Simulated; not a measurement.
# Co2CrGa, r2SCAN: a self-consistent calculation at fixed positions

Program: an electronic-structure code (development build), plane waves with its own PAW datasets. The cell is disordered. It was generated, and needn't be a real material.

## Input

Lengths are in Å, energies in eV and positions fractional. Keys for the starting density, mixing and convergence are left out.

```yaml
crystal:
  lattice:
    - [4.210489, 0.048698, -0.681752]
    - [-0.425322, 3.492043, -0.266304]
    - [-1.082968, -0.848604, 4.036714]
  atoms:
    - { symbol: Co, position: [0.340992, 0.936393, 0.779144] }
    - { symbol: Co, position: [0.252037, 0.284627, 0.336742] }
    - { symbol: Cr, position: [0.826372, 0.567233, 0.903255] }
    - { symbol: Ga, position: [0.743571, 0.981421, 0.405519] }
kpoints:
  mp_grid: { grid: [5, 5, 5], shift: [0.0, 0.5, 0.0] }
magnetization:
  spin_polarized: false
scf:
  occupations: { method: cold, width: 0.0136 }
  lower_state_search: "off"
hamiltonian:
  pseudopotentials: { kind: paw }
  xc: r2scan
basis:
  ecutwfc: 500
```

## Result

- Free energy: -17432.8055 eV per cell, -4358.2014 eV per atom (its zero depends on the PAW datasets)
- Energy extrapolated to zero smearing: -17432.8055 eV per cell
- Valence electrons: 61
- k-points at the start of the run: 63
- Spin: not polarised

Electrons near each atom are the smooth valence density's integral over a sphere (radii in Å: Co 1.39, Cr 1.40, Ga 1.40). The spheres may overlap, only waves up to 11 Å⁻¹ are summed, and the values aren't ionic charges.

| Atom | Electrons |
|---|---|
| Co 1 | 16.75 |
| Co 2 | 16.79 |
| Cr 3 | 13.37 |
| Ga 4 | 12.42 |

Long-wave Fourier components of the smooth valence density, as the integral over the cell of the density times exp(-iG·r), in electrons:

| h k l | d, Å | Re | Im |
|---|---|---|---|
| 1 0 0 | 3.810 | -3.24 | -6.04 |
| 0 0 1 | 3.717 | -4.34 | 2.20 |
| 1 0 -1 | 3.560 | 3.08 | 8.49 |
| 0 1 0 | 3.346 | 9.83 | -2.59 |
| 0 1 -1 | 2.976 | 6.00 | 5.75 |
| 1 -1 0 | 2.836 | 2.06 | -4.61 |
| 1 1 -1 | 2.554 | -19.7 | -19.1 |
| 1 -1 -1 | 2.336 | -24.4 | 3.52 |
| 1 1 0 | 2.282 | -19.2 | -5.10 |
| 1 0 1 | 2.216 | 2.22 | -0.43 |
| 1 -1 1 | 2.181 | 8.13 | -31.5 |
| 0 1 1 | 2.179 | -22.2 | 11.0 |
| 2 0 -1 | 2.116 | 19.4 | 0.47 |
| 1 0 -2 | 2.068 | 6.53 | 16.3 |

This state isn't known to be the ground state. Spin polarisation was switched off, and a magnetic state may lie much lower.
